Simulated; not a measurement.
# Tl2Br2Se2, r2SCAN: a self-consistent calculation at fixed positions

Program: an electronic-structure code (development build), plane waves with its own PAW datasets. The cell is a known structure type with other elements put in, at an estimated volume. It was generated, and needn't be a real material.

## Input

Lengths are in Å, energies in eV and positions fractional. Keys for the starting density, mixing and convergence are left out.

```yaml
crystal:
  lattice:
    - [6.543311, 0.0, 0.0]
    - [0.0, 4.484742, 0.0]
    - [-0.212579, 0.0, 9.156067]
  atoms:
    - { symbol: Tl, position: [0.049, 0.25, 0.202] }
    - { symbol: Tl, position: [0.951, 0.75, 0.798] }
    - { symbol: Br, position: [0.737, 0.25, 0.027] }
    - { symbol: Br, position: [0.263, 0.75, 0.973] }
    - { symbol: Se, position: [0.351, 0.25, 0.364] }
    - { symbol: Se, position: [0.649, 0.75, 0.636] }
kpoints:
  mp_grid: { grid: [3, 4, 2], shift: [0.5, 0.5, 0.5] }
magnetization:
  spin_polarized: false
scf:
  occupations: { method: fermi_dirac }
  lower_state_search: "off"
hamiltonian:
  pseudopotentials: { kind: paw }
  xc: r2scan
basis:
  ecutwfc: 500
```

## Result

- Free energy: -39458.8112 eV per cell, -6576.4685 eV per atom (its zero depends on the PAW datasets)
- Energy extrapolated to zero smearing: -39458.8021 eV per cell
- Valence electrons: 72
- k-points at the start of the run: 6
- Spin: not polarised

Electrons near each atom are the smooth valence density's integral over a sphere (radii in Å: Tl 1.40, Br 1.40, Se 1.40). The spheres may overlap, only waves up to 11 Å⁻¹ are summed, and the values aren't ionic charges.

| Atom | Electrons |
|---|---|
| Tl 1 | 11.24 |
| Tl 2 | 11.24 |
| Br 3 | 6.03 |
| Br 4 | 6.03 |
| Se 5 | 14.82 |
| Se 6 | 14.82 |

Long-wave Fourier components of the smooth valence density, as its integral over the cell times exp(-iG·r), in electrons:

| h k l | d, Å | Re | Im |
|---|---|---|---|
| 0 0 1 | 9.156 | -0.57 | 0.00 |
| 1 0 0 | 6.542 | 2.47 | 0.00 |
| 1 0 -1 | 5.382 | 37.1 | 0.00 |
| 1 0 1 | 5.265 | -5.58 | 0.00 |
| 0 0 2 | 4.578 | -10.3 | 0.00 |
| 0 1 1 | 4.028 | -37.4 | 0.00 |
| 0 1 -1 | 4.028 | 37.4 | 0.00 |
| 1 0 -2 | 3.792 | -31.0 | 0.00 |
| 1 0 2 | 3.711 | 8.46 | 0.00 |
| 1 1 0 | 3.699 | -17.0 | 0.00 |
| 1 -1 0 | 3.699 | 17.0 | 0.00 |
| 1 1 -1 | 3.445 | 21.7 | 0.00 |
| 1 -1 -1 | 3.445 | -21.7 | 0.00 |
| 1 1 1 | 3.414 | 14.3 | 0.00 |

This state isn't known to be the ground state.
